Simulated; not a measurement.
# Al2LuSn2, PBEsol: a self-consistent calculation at fixed positions

Program: an electronic-structure code (development build), plane waves with its own PAW datasets. The cell is a known structure type with other elements put in, then strained and with its atoms displaced. It was generated, and needn't be a real material.

## Input

Lengths are in Å, energies in eV and positions fractional. Keys for the starting density, mixing and convergence are left out.

```yaml
crystal:
  lattice:
    - [4.438423, 0.011117, 0.003816]
    - [-2.209583, 3.844446, -0.000244]
    - [0.006068, 0.003056, 7.062354]
  atoms:
    - { symbol: Al, position: [0.324621, 0.642144, 0.628335] }
    - { symbol: Al, position: [0.623345, 0.311881, 0.367624] }
    - { symbol: Lu, position: [0.997961, 0.981072, 0.039046] }
    - { symbol: Sn, position: [0.343134, 0.62813, 0.268324] }
    - { symbol: Sn, position: [0.679033, 0.37753, 0.776245] }
kpoints:
  mp_grid: { grid: [5, 5, 3], shift: [0.0, 0.0, 0.0] }
magnetization:
  spin_polarized: false
scf:
  occupations: { method: fermi_dirac, width: 0.021 }
  lower_state_search: "off"
hamiltonian:
  pseudopotentials: { kind: paw }
  xc: pbesol
basis:
  ecutwfc: 420
```

## Result

- Free energy: -27560.0321 eV per cell, -5512.0064 eV per atom (its zero depends on the PAW datasets)
- Energy extrapolated to zero smearing: -27560.0310 eV per cell
- Valence electrons: 59
- k-points at the start of the run: 38
- Spin: not polarised

Electrons near each atom are the smooth valence density's integral over a sphere (radii in Å: Al 1.40, Lu 1.40, Sn 1.40). The spheres may overlap, only waves up to 11 Å⁻¹ are summed, and the values aren't ionic charges.

| Atom | Electrons |
|---|---|
| Al 1 | 2.06 |
| Al 2 | 2.12 |
| Lu 3 | 22.82 |
| Sn 4 | 12.66 |
| Sn 5 | 12.46 |

Long-wave Fourier components of the smooth valence density, as its integral over the cell times exp(-iG·r), in electrons:

| h k l | d, Å | Re | Im |
|---|---|---|---|
| 0 0 1 | 7.062 | 19.8 | -5.69 |
| 1 0 0 | 3.854 | 8.45 | 0.73 |
| 0 1 0 | 3.850 | 4.26 | 2.41 |
| 1 -1 0 | 3.837 | 13.2 | -1.81 |
| 0 0 2 | 3.531 | -1.59 | -3.66 |
| 1 0 1 | 3.385 | 3.64 | -0.62 |
| 0 1 1 | 3.381 | 30.0 | -4.33 |
| 1 0 -1 | 3.380 | 32.8 | 5.70 |
| 0 1 -1 | 3.379 | 5.51 | 5.11 |
| 1 -1 1 | 3.373 | 33.4 | -9.62 |
| 1 -1 -1 | 3.370 | 2.02 | 1.01 |
| 1 0 2 | 2.606 | 19.7 | -9.48 |
| 0 1 2 | 2.603 | 24.9 | -8.71 |
| 0 1 -2 | 2.601 | 21.8 | 11.4 |

This state isn't known to be the ground state.
